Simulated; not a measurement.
# Eu4Cd4As6V, r2SCAN: a self-consistent calculation at fixed positions

Program: an electronic-structure code (development build), plane waves with its own PAW datasets. The cell is a crystal's, with a point defect. It was generated, and needn't be a real material.

## Input

Lengths are in Å, energies in eV and positions fractional. Keys for the starting density, mixing and convergence are left out.

```yaml
crystal:
  lattice:
    - [0.00226, 4.575909, 0.001876]
    - [8.437935, -2.283785, -0.000269]
    - [-0.900643, 2.283334, -10.169728]
  atoms:
    - { symbol: Eu, position: [0.282879, 0.862703, 0.319387] }
    - { symbol: Eu, position: [0.739696, 0.11302, 0.682171] }
    - { symbol: Eu, position: [0.416095, 0.728815, 0.943659] }
    - { symbol: Eu, position: [0.611309, 0.248414, 0.035828] }
    - { symbol: Cd, position: [0.057784, 0.777879, 0.687459] }
    - { symbol: Cd, position: [0.951964, 0.228664, 0.336419] }
    - { symbol: Cd, position: [0.408021, 0.475392, 0.65147] }
    - { symbol: Cd, position: [0.606727, 0.519399, 0.360259] }
    - { symbol: As, position: [0.106474, 0.04207, 0.864183] }
    - { symbol: As, position: [0.894256, 0.951132, 0.121552] }
    - { symbol: As, position: [0.165933, 0.492986, 0.183079] }
    - { symbol: As, position: [0.879772, 0.497939, 0.836258] }
    - { symbol: As, position: [0.357015, 0.202535, 0.466258] }
    - { symbol: As, position: [0.596576, 0.763752, 0.542265] }
    - { symbol: V, position: [0.298515, 0.376568, 0.875532] }
kpoints:
  mp_grid: { grid: [4, 2, 2], shift: [0.0, 0.5, 0.5] }
magnetization:
  spin_polarized: false
scf:
  occupations: { method: fermi_dirac, width: 0.0144 }
  lower_state_search: standard
hamiltonian:
  pseudopotentials: { kind: paw }
  xc: r2scan
basis:
  ecutwfc: 500
```

## Result

- Free energy: -100276.8321 eV per cell, -6685.1221 eV per atom (its zero depends on the PAW datasets)
- Energy extrapolated to zero smearing: -100276.8213 eV per cell
- Valence electrons: 251
- k-points at the start of the run: 8
- Spin: not polarised

Electrons near each atom are the smooth valence density's integral over a sphere (radii in Å: Eu 1.40, Cd 1.40, As 1.40, V 1.40). The spheres may overlap, only waves up to 11 Å⁻¹ are summed, and the values aren't ionic charges.

| Atom | Electrons |
|---|---|
| Eu 1 | 14.64 |
| Eu 2 | 14.68 |
| Eu 3 | 14.69 |
| Eu 4 | 14.71 |
| Cd 5 | 18.77 |
| Cd 6 | 18.72 |
| Cd 7 | 18.85 |
| Cd 8 | 18.67 |
| As 9 | 14.06 |
| As 10 | 13.96 |
| As 11 | 13.98 |
| As 12 | 14.19 |
| As 13 | 14.10 |
| As 14 | 14.13 |
| V 15 | 12.15 |

Long-wave Fourier components of the smooth valence density, as its integral over the cell times exp(-iG·r), in electrons:

| h k l | d, Å | Re | Im |
|---|---|---|---|
| 0 0 1 | 10.171 | -9.39 | 13.8 |
| 0 1 0 | 8.406 | -16.1 | -7.43 |
| 0 1 -1 | 6.780 | 16.4 | -0.72 |
| 0 1 1 | 6.215 | -9.13 | -8.41 |
| 0 0 2 | 5.085 | -17.0 | 18.1 |
| 0 1 -2 | 4.532 | -9.98 | 5.93 |
| 1 0 0 | 4.337 | -5.75 | -12.4 |
| 1 -1 1 | 4.334 | -4.32 | 10.6 |
| 1 0 1 | 4.294 | 23.0 | -4.71 |
| 1 -1 0 | 4.294 | 20.7 | 10.6 |
| 0 2 0 | 4.203 | -0.87 | 6.42 |
| 0 1 2 | 4.190 | 28.8 | -15.8 |
| 0 2 -1 | 4.012 | 10.4 | 8.42 |
| 0 2 1 | 3.769 | 25.7 | 10.6 |

This state isn't known to be the ground state.
